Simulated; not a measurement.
# OsScSr2O6, LDA +U with spin-orbit coupling: a self-consistent calculation at fixed positions

Program: an electronic-structure code (development build), plane waves with its own PAW datasets. The cell is a known structure type with other elements put in, at an estimated volume. It was generated, and needn't be a real material.

## Input

Lengths are in Å, energies in eV and positions fractional. Keys for the starting density, mixing and convergence are left out.

```yaml
crystal:
  lattice:
    - [0.0, 4.04256391, 4.04256391]
    - [4.04256391, 0.0, 4.04256391]
    - [4.04256391, 4.04256391, 0.0]
  atoms:
    - { symbol: Os, position: [0.0, 0.0, 0.0] }
    - { symbol: Sc, position: [0.5, 0.5, 0.5] }
    - { symbol: Sr, position: [0.25, 0.25, 0.25] }
    - { symbol: Sr, position: [0.75, 0.75, 0.75] }
    - { symbol: O, position: [0.762209831, 0.237790169, 0.237790169] }
    - { symbol: O, position: [0.237790169, 0.762209831, 0.762209831] }
    - { symbol: O, position: [0.237790169, 0.762209831, 0.237790169] }
    - { symbol: O, position: [0.762209831, 0.237790169, 0.762209831] }
    - { symbol: O, position: [0.237790169, 0.237790169, 0.762209831] }
    - { symbol: O, position: [0.762209831, 0.762209831, 0.237790169] }
kpoints:
  mp_grid: { grid: [4, 4, 4], shift: [0.0, 0.0, 0.0] }
magnetization:
  noncollinear: true
  spin_orbit: true
scf:
  occupations: { method: fermi_dirac }
hamiltonian:
  pseudopotentials: { kind: paw_fr }
  xc: lda
  hubbard:
    projectors: all-electron-ortho-atomic
    sites: [{ species: Os, l: d, u_eff: 3.6 }]
basis:
  ecutwfc: 420
```

## Result

- Free energy: -23464.3465 eV per cell, -2346.4347 eV per atom (its zero depends on the PAW datasets)
- Energy extrapolated to zero smearing: -23464.2908 eV per cell
- Valence electrons: 83
- k-points at the start of the run: 8
- Spin: spinor wavefunctions, with every site's spin moment under 0.01 μB

Electrons near each atom are the smooth valence density's integral over a sphere (radii in Å: Os 1.40, Sc 1.40, Sr 1.40, O 0.95). The spheres may overlap, only waves up to 11 Å⁻¹ are summed, and the values aren't ionic charges.

| Atom | Electrons |
|---|---|
| Os 1 | 15.92 |
| Sc 2 | 10.04 |
| Sr 3 | 7.99 |
| Sr 4 | 7.99 |
| O 5 | 5.70 |
| O 6 | 5.70 |
| O 7 | 5.70 |
| O 8 | 5.70 |
| O 9 | 5.70 |
| O 10 | 5.70 |

Eigenvalues of the Hubbard occupation matrices (spin and orbital together):

- Os 1 5d: 0.38 0.38 0.43 0.43 0.43 0.43 0.86 0.86 0.86 0.86

Long-wave Fourier components of the smooth valence density, as the integral over the cell of the density times exp(-iG·r), in electrons:

| h k l | d, Å | Re | Im |
|---|---|---|---|
| 0 0 1 | 4.668 | 6.27 | 0.00 |
| 0 1 0 | 4.668 | 6.27 | 0.00 |
| 1 0 0 | 4.668 | 6.27 | 0.00 |
| 1 1 1 | 4.668 | 6.27 | 0.00 |
| 0 1 1 | 4.043 | 17.1 | 0.00 |
| 1 0 1 | 4.043 | 17.1 | 0.00 |
| 1 1 0 | 4.043 | 17.1 | 0.00 |
| 0 1 -1 | 2.858 | 14.6 | 0.00 |
| 1 0 -1 | 2.858 | 14.6 | 0.00 |
| 1 1 2 | 2.858 | 14.6 | 0.00 |
| 1 2 1 | 2.858 | 14.6 | 0.00 |
| 1 -1 0 | 2.858 | 14.6 | 0.00 |
| 2 1 1 | 2.858 | 14.6 | 0.00 |
| 0 1 2 | 2.438 | 1.26 | 0.00 |

A later search on this cell and these settings reached a lower state, so the state above isn't the ground state.
